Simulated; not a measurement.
# Fe2O2, r2SCAN +U: a self-consistent calculation at fixed positions

Program: an electronic-structure code (development build), plane waves with its own PAW datasets. The cell is a known structure type with other elements put in, at an estimated volume. It was generated, and needn't be a real material.

## Input

Lengths are in Å, energies in eV and positions fractional. Keys for the starting density, mixing and convergence are left out.

```yaml
crystal:
  lattice:
    - [4.33661935, 2.16830968, 2.16830968]
    - [2.16830968, 4.33661935, 2.16830968]
    - [2.16830968, 2.16830968, 4.33661935]
  atoms:
    - { symbol: Fe, position: [0.0, 0.0, 0.0], spin: 4.0 }
    - { symbol: Fe, position: [0.5, 0.5, 0.5], spin: -4.0 }
    - { symbol: O, position: [0.25, 0.25, 0.25] }
    - { symbol: O, position: [0.75, 0.75, 0.75] }
kpoints:
  mp_grid: { grid: [7, 7, 7], shift: [0.0, 0.0, 0.0] }
magnetization:
  spin_polarized: true
scf:
  occupations: { method: fermi_dirac, width: 0.0679 }
hamiltonian:
  pseudopotentials: { kind: paw }
  xc: r2scan
  hubbard:
    projectors: all-electron-ortho-atomic
    sites: [{ species: Fe, l: d, u_eff: 2.13 }]
basis:
  ecutwfc: 500
```

## Result

- Free energy: -10107.6296 eV per cell, -2526.9074 eV per atom (its zero depends on the PAW datasets)
- Energy extrapolated to zero smearing: -10107.6296 eV per cell
- Valence electrons: 44
- k-points at the start of the run: 172 (the crystal's symmetry wasn't imposed)
- Spin: collinear
- Total spin moment of the cell: about 0.0 μB

Electrons near each atom are the smooth valence density's integral over a sphere (radii in Å: Fe 1.40, O 0.95). The spheres may overlap, only waves up to 11 Å⁻¹ are summed, and the values aren't ionic charges. The spin moments are the program's own, from other spheres that don't overlap.

| Atom | Electrons | Spin moment, μB |
|---|---|---|
| Fe 1 | 15.37 | 3.46 |
| Fe 2 | 15.37 | -3.46 |
| O 3 | 5.76 | 0.00 |
| O 4 | 5.76 | 0.00 |

Long-wave Fourier components of the smooth valence density, as its integral over the cell times exp(-iG·r), in electrons:

| h k l | d, Å | Re | Im |
|---|---|---|---|
| 0 0 1 | 2.615 | 0.12 | 0.00 |
| 0 1 0 | 2.615 | -0.12 | 0.00 |
| 2 2 2 | 2.504 | 12.3 | 0.00 |
| 0 1 1 | 2.504 | 12.6 | 0.00 |
| 1 1 0 | 2.504 | 12.5 | 0.00 |
| 1 0 1 | 2.504 | 12.5 | 0.00 |
| 1 2 1 | 2.168 | 25.0 | 0.00 |
| 1 1 2 | 2.168 | 25.0 | 0.00 |
| 2 1 1 | 2.168 | 25.0 | 0.00 |
| 2 2 1 | 1.990 | 0.12 | 0.00 |
| 2 1 2 | 1.990 | -0.12 | 0.00 |
| 2 3 2 | 1.669 | -0.11 | 0.00 |
| 2 2 3 | 1.669 | 0.11 | 0.00 |
| 2 3 3 | 1.533 | 16.2 | 0.00 |

This state isn't known to be the ground state.
